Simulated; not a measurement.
# Ag3Se3Pd3, a composed functional: a self-consistent calculation at fixed positions

Program: an electronic-structure code (development build), plane waves with its own PAW datasets. The cell is a known structure type with other elements put in, then strained and with its atoms displaced. It was generated, and needn't be a real material.

## Input

Lengths are in Å, energies in eV and positions fractional. Keys for the starting density, mixing and convergence are left out.

```yaml
crystal:
  lattice:
    - [7.448106, -0.014544, -0.068702]
    - [-3.736648, 6.500847, -0.01858]
    - [-0.032937, -0.029301, 3.609]
  atoms:
    - { symbol: Ag, position: [0.23698, 0.98839, 0.984263] }
    - { symbol: Ag, position: [0.752222, 0.762175, 0.995566] }
    - { symbol: Ag, position: [0.005215, 0.253471, 0.996344] }
    - { symbol: Se, position: [0.581167, 0.990846, 0.505954] }
    - { symbol: Se, position: [0.417371, 0.411414, 0.484375] }
    - { symbol: Se, position: [0.019404, 0.590682, 0.496469] }
    - { symbol: Pd, position: [0.328241, 0.665303, 0.997907] }
    - { symbol: Pd, position: [0.682882, 0.337296, 0.001497] }
    - { symbol: Pd, position: [0.994356, 0.000823, 0.517881] }
kpoints:
  mp_grid: { grid: [3, 3, 5], shift: [0.0, 0.0, 0.0] }
magnetization:
  spin_polarized: false
scf:
  occupations: { method: gaussian, width: 0.2416 }
  lower_state_search: "off"
hamiltonian:
  pseudopotentials: { kind: paw }
  xc: { exchange: { pbe: 0.24, slater: 0.76 }, correlation: pbesol }
basis:
  ecutwfc: 420
```

## Result

- Free energy: -59051.1517 eV per cell, -6561.2391 eV per atom (its zero depends on the PAW datasets)
- Energy extrapolated to zero smearing: -59051.0715 eV per cell
- Valence electrons: 159
- k-points at the start of the run: 23
- Spin: not polarised

Electrons near each atom are the smooth valence density's integral over a sphere (radii in Å: Ag 1.40, Se 1.40, Pd 1.40). The spheres may overlap, only waves up to 11 Å⁻¹ are summed, and the values aren't ionic charges.

| Atom | Electrons |
|---|---|
| Ag 1 | 18.05 |
| Ag 2 | 18.06 |
| Ag 3 | 18.07 |
| Se 4 | 14.68 |
| Se 5 | 14.65 |
| Se 6 | 14.71 |
| Pd 7 | 17.08 |
| Pd 8 | 16.99 |
| Pd 9 | 17.45 |

Long-wave Fourier components of the smooth valence density, as its integral over the cell times exp(-iG·r), in electrons:

| h k l | d, Å | Re | Im |
|---|---|---|---|
| 0 1 0 | 6.493 | 7.66 | 2.25 |
| 1 -1 0 | 6.472 | 5.38 | 3.17 |
| 1 0 0 | 6.449 | 9.97 | -1.30 |
| 1 -2 0 | 3.749 | 13.4 | -4.35 |
| 1 1 0 | 3.736 | 12.7 | -4.21 |
| 2 -1 0 | 3.724 | 9.03 | 6.53 |
| 0 0 1 | 3.608 | 19.7 | 2.66 |
| 0 2 0 | 3.246 | 8.45 | 5.79 |
| 2 -2 0 | 3.236 | 11.9 | 0.98 |
| 2 0 0 | 3.224 | 6.78 | -3.35 |
| 1 0 -1 | 3.182 | -0.42 | -1.05 |
| 0 1 -1 | 3.176 | -2.23 | -3.93 |
| 1 -1 -1 | 3.162 | -3.79 | -0.52 |
| 1 -1 1 | 3.141 | -3.14 | 0.50 |

This state isn't known to be the ground state.
